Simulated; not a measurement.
# ZrF6Ca2, PBE: a self-consistent calculation at fixed positions

Program: an electronic-structure code (development build), plane waves with its own PAW datasets. The cell is a known structure type with other elements put in, then strained and with its atoms displaced. It was generated, and needn't be a real material.

## Input

Lengths are in Å, energies in eV and positions fractional. Keys for the starting density, mixing and convergence are left out.

```yaml
crystal:
  lattice:
    - [2.999802, 5.095668, -0.07089]
    - [-2.895665, 5.035545, -0.01561]
    - [-0.043207, -0.039033, 4.572095]
  atoms:
    - { symbol: Zr, position: [0.994488, 0.008359, 0.003473] }
    - { symbol: F, position: [0.162659, 0.681898, 0.197677] }
    - { symbol: F, position: [0.160758, 0.162768, 0.204189] }
    - { symbol: F, position: [0.682062, 0.159538, 0.200449] }
    - { symbol: F, position: [0.847113, 0.312359, 0.80731] }
    - { symbol: F, position: [0.32147, 0.84328, 0.804979] }
    - { symbol: F, position: [0.834634, 0.848687, 0.802031] }
    - { symbol: Ca, position: [0.322029, 0.335528, 0.691247] }
    - { symbol: Ca, position: [0.669857, 0.66598, 0.312829] }
kpoints:
  mp_grid: { grid: [4, 4, 4], shift: [0.0, 0.0, 0.5] }
magnetization:
  spin_polarized: false
scf:
  occupations: { method: fermi_dirac }
  lower_state_search: "off"
hamiltonian:
  pseudopotentials: { kind: paw }
  xc: pbe
basis:
  ecutwfc: 420
```

## Result

- Free energy: -12674.5064 eV per cell, -1408.2785 eV per atom (its zero depends on the PAW datasets)
- Energy extrapolated to zero smearing: -12674.4181 eV per cell
- Valence electrons: 74
- k-points at the start of the run: 32
- Spin: not polarised

Electrons near each atom are the smooth valence density's integral over a sphere (radii in Å: Zr 1.40, F 0.96, Ca 1.40). The spheres may overlap, only waves up to 11 Å⁻¹ are summed, and the values aren't ionic charges.

| Atom | Electrons |
|---|---|
| Zr 1 | 12.25 |
| F 2 | 6.81 |
| F 3 | 6.82 |
| F 4 | 6.81 |
| F 5 | 6.87 |
| F 6 | 6.78 |
| F 7 | 6.82 |
| Ca 8 | 8.32 |
| Ca 9 | 8.32 |

Long-wave Fourier components of the smooth valence density, as its integral over the cell times exp(-iG·r), in electrons:

| h k l | d, Å | Re | Im |
|---|---|---|---|
| 1 0 0 | 5.139 | 10.2 | 0.05 |
| 1 1 0 | 5.064 | 9.13 | -0.42 |
| 0 1 0 | 5.050 | 10.1 | -0.81 |
| 0 0 1 | 4.571 | 15.0 | -0.33 |
| 1 0 -1 | 3.458 | 9.81 | 0.23 |
| 1 1 -1 | 3.422 | 13.1 | 0.42 |
| 0 1 1 | 3.402 | 12.9 | -0.08 |
| 0 1 -1 | 3.376 | 10.1 | -0.75 |
| 1 0 1 | 3.374 | 12.6 | 0.34 |
| 1 1 1 | 3.365 | 10.6 | -0.59 |
| 2 1 0 | 2.955 | 5.94 | 0.55 |
| 1 -1 0 | 2.947 | 6.05 | 1.93 |
| 1 2 0 | 2.904 | 6.06 | 0.01 |
| 2 0 0 | 2.570 | -15.6 | 0.30 |

This state isn't known to be the ground state.
